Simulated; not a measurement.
# O2Sm2Te, PBE: a self-consistent calculation at fixed positions

Program: an electronic-structure code (development build), plane waves with its own PAW datasets. The cell is strained, with displaced atoms. It was generated, and needn't be a real material.

## Input

Lengths are in Å, energies in eV and positions fractional. Keys for the starting density, mixing and convergence are left out.

```yaml
crystal:
  lattice:
    - [-0.010769, 4.11116, 0.011255]
    - [4.102979, -0.010769, 0.012945]
    - [2.02562, 2.032384, -6.504033]
  atoms:
    - { symbol: O, position: [0.27056, 0.718877, 0.47681] }
    - { symbol: O, position: [0.734713, 0.237252, 0.509496] }
    - { symbol: Sm, position: [0.301849, 0.379693, 0.319286] }
    - { symbol: Sm, position: [0.645849, 0.643495, 0.732137] }
    - { symbol: Te, position: [0.004194, 0.023938, 0.006414] }
kpoints:
  mp_grid: { grid: [5, 5, 3], shift: [0.5, 0.0, 0.5] }
magnetization:
  spin_polarized: false
scf:
  occupations: { method: fermi_dirac }
  lower_state_search: "off"
hamiltonian:
  pseudopotentials: { kind: paw }
  xc: pbe
basis:
  ecutwfc: 420
```

## Result

- Free energy: -24602.5430 eV per cell, -4920.5086 eV per atom (its zero depends on the PAW datasets)
- Energy extrapolated to zero smearing: -24601.7614 eV per cell
- Valence electrons: 60
- k-points at the start of the run: 38
- Spin: not polarised

Electrons near each atom are the smooth valence density's integral over a sphere (radii in Å: O 0.95, Sm 1.40, Te 1.40). The spheres may overlap, only waves up to 11 Å⁻¹ are summed, and the values aren't ionic charges.

| Atom | Electrons |
|---|---|
| O 1 | 5.65 |
| O 2 | 5.58 |
| Sm 3 | 13.85 |
| Sm 4 | 13.55 |
| Te 5 | 14.16 |

Long-wave Fourier components of the smooth valence density, as its integral over the cell times exp(-iG·r), in electrons:

| h k l | d, Å | Re | Im |
|---|---|---|---|
| 0 0 1 | 6.516 | -4.61 | 0.10 |
| 1 0 0 | 3.927 | 0.41 | -1.93 |
| 0 1 0 | 3.921 | -3.62 | -0.80 |
| 1 0 1 | 3.914 | -3.88 | -0.84 |
| 0 1 1 | 3.906 | 2.00 | 0.75 |
| 0 0 2 | 3.258 | 4.24 | 5.12 |
| 1 0 -1 | 2.994 | 27.3 | 5.40 |
| 0 1 -1 | 2.992 | 24.3 | 0.31 |
| 1 0 2 | 2.978 | 24.7 | -3.27 |
| 0 1 2 | 2.973 | 22.0 | -9.01 |
| 1 -1 0 | 2.912 | 16.2 | 6.32 |
| 1 1 1 | 2.896 | 16.8 | -4.58 |
| 1 -1 1 | 2.659 | 16.2 | -0.25 |
| 1 -1 -1 | 2.658 | 8.99 | -3.21 |

This state isn't known to be the ground state.
